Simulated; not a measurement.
# Rh24Ta7Li, r2SCAN: a self-consistent calculation at fixed positions

Program: an electronic-structure code (development build), plane waves with its own PAW datasets. The cell is a crystal's, with a point defect. It was generated, and needn't be a real material.

## Input

Lengths are in Å, energies in eV and positions fractional. Keys for the starting density, mixing and convergence are left out.

```yaml
crystal:
  lattice:
    - [7.666481, -0.005145, 0.001093]
    - [-0.004598, 7.688644, 3.852729]
    - [0.001093, 0.00836, 7.688738]
  atoms:
    - { symbol: Rh, position: [0.995879, 0.250081, 0.126315] }
    - { symbol: Rh, position: [0.005771, 0.24618, 0.638837] }
    - { symbol: Rh, position: [0.997296, 0.739774, 0.386171] }
    - { symbol: Rh, position: [0.98422, 0.764612, 0.856762] }
    - { symbol: Rh, position: [0.495867, 0.259411, 0.11873] }
    - { symbol: Rh, position: [0.504367, 0.242385, 0.633839] }
    - { symbol: Rh, position: [0.509056, 0.745146, 0.377053] }
    - { symbol: Rh, position: [0.501519, 0.765067, 0.880685] }
    - { symbol: Rh, position: [0.251752, 0.000666, 0.248132] }
    - { symbol: Rh, position: [0.252283, 0.009531, 0.745268] }
    - { symbol: Rh, position: [0.25417, 0.505836, 0.989542] }
    - { symbol: Rh, position: [0.245314, 0.482844, 0.522585] }
    - { symbol: Rh, position: [0.744383, 0.009603, 0.238162] }
    - { symbol: Rh, position: [0.750025, 0.017673, 0.733309] }
    - { symbol: Rh, position: [0.742511, 0.508468, 0.010779] }
    - { symbol: Rh, position: [0.762913, 0.501995, 0.490891] }
    - { symbol: Rh, position: [0.248077, 0.23818, 0.365928] }
    - { symbol: Rh, position: [0.234664, 0.244942, 0.868864] }
    - { symbol: Rh, position: [0.245658, 0.747718, 0.107616] }
    - { symbol: Rh, position: [0.239667, 0.750442, 0.617329] }
    - { symbol: Rh, position: [0.755845, 0.241793, 0.386198] }
    - { symbol: Rh, position: [0.75455, 0.234346, 0.862271] }
    - { symbol: Rh, position: [0.769978, 0.761553, 0.109245] }
    - { symbol: Rh, position: [0.753881, 0.766727, 0.618023] }
    - { symbol: Ta, position: [0.009433, 0.013122, 0.988474] }
    - { symbol: Ta, position: [0.001529, 0.028268, 0.479996] }
    - { symbol: Ta, position: [0.985626, 0.51688, 0.241293] }
    - { symbol: Li, position: [0.017554, 0.496309, 0.755673] }
    - { symbol: Ta, position: [0.48913, 0.99144, 0.005236] }
    - { symbol: Ta, position: [0.497175, 0.998991, 0.50846] }
    - { symbol: Ta, position: [0.497973, 0.502764, 0.250116] }
    - { symbol: Ta, position: [0.517644, 0.498278, 0.750115] }
kpoints:
  mp_grid: { grid: [3, 3, 3], shift: [0.5, 0.5, 0.5] }
magnetization:
  spin_polarized: false
scf:
  occupations: { method: fermi_dirac }
  lower_state_search: "off"
hamiltonian:
  pseudopotentials: { kind: paw }
  xc: r2scan
basis:
  ecutwfc: 500
```

## Result

- Free energy: -223797.1152 eV per cell, -6993.6599 eV per atom (its zero depends on the PAW datasets)
- Energy extrapolated to zero smearing: -223796.7873 eV per cell
- Valence electrons: 502
- k-points at the start of the run: 14
- Spin: not polarised

Electrons near each atom are the smooth valence density's integral over a sphere (radii in Å: Rh 1.40, Ta 1.40, Li 1.40). The spheres may overlap, only waves up to 11 Å⁻¹ are summed, and the values aren't ionic charges.

| Atom | Electrons |
|---|---|
| Rh 1 | 16.57 |
| Rh 2 | 16.76 |
| Rh 3 | 16.49 |
| Rh 4 | 16.56 |
| Rh 5 | 16.55 |
| Rh 6 | 16.66 |
| Rh 7 | 16.51 |
| Rh 8 | 16.65 |
| Rh 9 | 16.62 |
| Rh 10 | 16.72 |
| Rh 11 | 16.46 |
| Rh 12 | 16.46 |
| Rh 13 | 16.55 |
| Rh 14 | 16.81 |
| Rh 15 | 16.56 |
| Rh 16 | 16.57 |
| Rh 17 | 16.66 |
| Rh 18 | 16.70 |
| Rh 19 | 16.59 |
| Rh 20 | 16.43 |
| Rh 21 | 16.71 |
| Rh 22 | 16.63 |
| Rh 23 | 16.69 |
| Rh 24 | 16.52 |
| Ta 25 | 11.52 |
| Ta 26 | 11.52 |
| Ta 27 | 11.41 |
| Li 28 | 3.25 |
| Ta 29 | 11.40 |
| Ta 30 | 11.37 |
| Ta 31 | 11.25 |
| Ta 32 | 11.23 |

Long-wave Fourier components of the smooth valence density, as its integral over the cell times exp(-iG·r), in electrons:

| h k l | d, Å | Re | Im |
|---|---|---|---|
| 0 1 0 | 7.684 | 16.9 | -4.93 |
| 1 0 0 | 7.667 | -2.62 | 2.70 |
| 0 1 1 | 6.882 | 3.21 | 15.3 |
| 0 0 1 | 6.870 | 0.01 | -1.30 |
| 1 -1 0 | 5.431 | 9.60 | 1.64 |
| 1 1 0 | 5.424 | 3.36 | -1.30 |
| 1 -1 -1 | 5.122 | 9.49 | -4.44 |
| 1 1 1 | 5.120 | -3.22 | 5.90 |
| 1 0 1 | 5.119 | -0.22 | -8.35 |
| 1 0 -1 | 5.114 | -5.51 | 2.76 |
| 0 2 1 | 4.268 | -2.98 | -6.53 |
| 0 1 -1 | 4.259 | -3.32 | -6.85 |
| 0 1 2 | 3.844 | -41.3 | 14.8 |
| 0 2 0 | 3.842 | -41.3 | -11.2 |

This state isn't known to be the ground state.
